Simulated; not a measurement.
# F6CsCl, PBE: a self-consistent calculation at fixed positions

Program: an electronic-structure code (development build), plane waves with its own PAW datasets. The cell is a known structure type with other elements put in, then strained and with its atoms displaced. It was generated, and needn't be a real material.

## Input

Lengths are in Å, energies in eV and positions fractional. Keys for the starting density, mixing and convergence are left out.

```yaml
crystal:
  lattice:
    - [5.366926, 0.014073, -0.005714]
    - [-0.59366, 5.117965, -0.030687]
    - [-0.615058, -0.686315, 5.258234]
  atoms:
    - { symbol: F, position: [0.088371, 0.824622, 0.700893] }
    - { symbol: F, position: [0.6982, 0.026353, 0.810019] }
    - { symbol: F, position: [0.818208, 0.700102, 0.070232] }
    - { symbol: F, position: [0.891191, 0.200841, 0.282906] }
    - { symbol: F, position: [0.302739, 0.980648, 0.176382] }
    - { symbol: F, position: [0.214953, 0.322107, 0.901912] }
    - { symbol: Cs, position: [0.460511, 0.46434, 0.520573] }
    - { symbol: Cl, position: [0.984867, 0.023323, 0.037136] }
kpoints:
  mp_grid: { grid: [4, 4, 4], shift: [0.0, 0.5, 0.0] }
magnetization:
  spin_polarized: false
scf:
  occupations: { method: fermi_dirac }
  lower_state_search: "off"
hamiltonian:
  pseudopotentials: { kind: paw }
  xc: pbe
basis:
  ecutwfc: 420
```

## Result

- Free energy: -11592.1167 eV per cell, -1449.0146 eV per atom (its zero depends on the PAW datasets)
- Energy extrapolated to zero smearing: -11592.1160 eV per cell
- Valence electrons: 58
- k-points at the start of the run: 32
- Spin: not polarised

Electrons near each atom are the smooth valence density's integral over a sphere (radii in Å: F 0.96, Cs 1.40, Cl 1.28). The spheres may overlap, only waves up to 11 Å⁻¹ are summed, and the values aren't ionic charges.

| Atom | Electrons |
|---|---|
| F 1 | 6.55 |
| F 2 | 6.60 |
| F 3 | 6.58 |
| F 4 | 6.68 |
| F 5 | 6.61 |
| F 6 | 6.55 |
| Cs 7 | 6.70 |
| Cl 8 | 6.63 |

Long-wave Fourier components of the smooth valence density, as its integral over the cell times exp(-iG·r), in electrons:

| h k l | d, Å | Re | Im |
|---|---|---|---|
| 1 0 0 | 5.286 | 9.66 | -0.95 |
| 0 0 1 | 5.253 | 12.1 | 0.92 |
| 0 1 0 | 5.073 | 12.0 | -2.26 |
| 1 0 -1 | 3.999 | 5.36 | 2.73 |
| 0 1 -1 | 3.924 | 11.7 | 1.78 |
| 1 -1 0 | 3.920 | 9.52 | 0.14 |
| 1 0 1 | 3.502 | 8.74 | -0.08 |
| 1 1 0 | 3.446 | 3.19 | 3.55 |
| 0 1 1 | 3.425 | 3.47 | -0.47 |
| 1 -1 1 | 3.152 | 3.27 | 2.09 |
| 1 1 -1 | 3.150 | 3.81 | 0.21 |
| 1 -1 -1 | 3.132 | 7.53 | -1.31 |
| 1 1 1 | 2.671 | -25.9 | -1.08 |
| 2 0 0 | 2.643 | -8.16 | 3.54 |

This state isn't known to be the ground state.
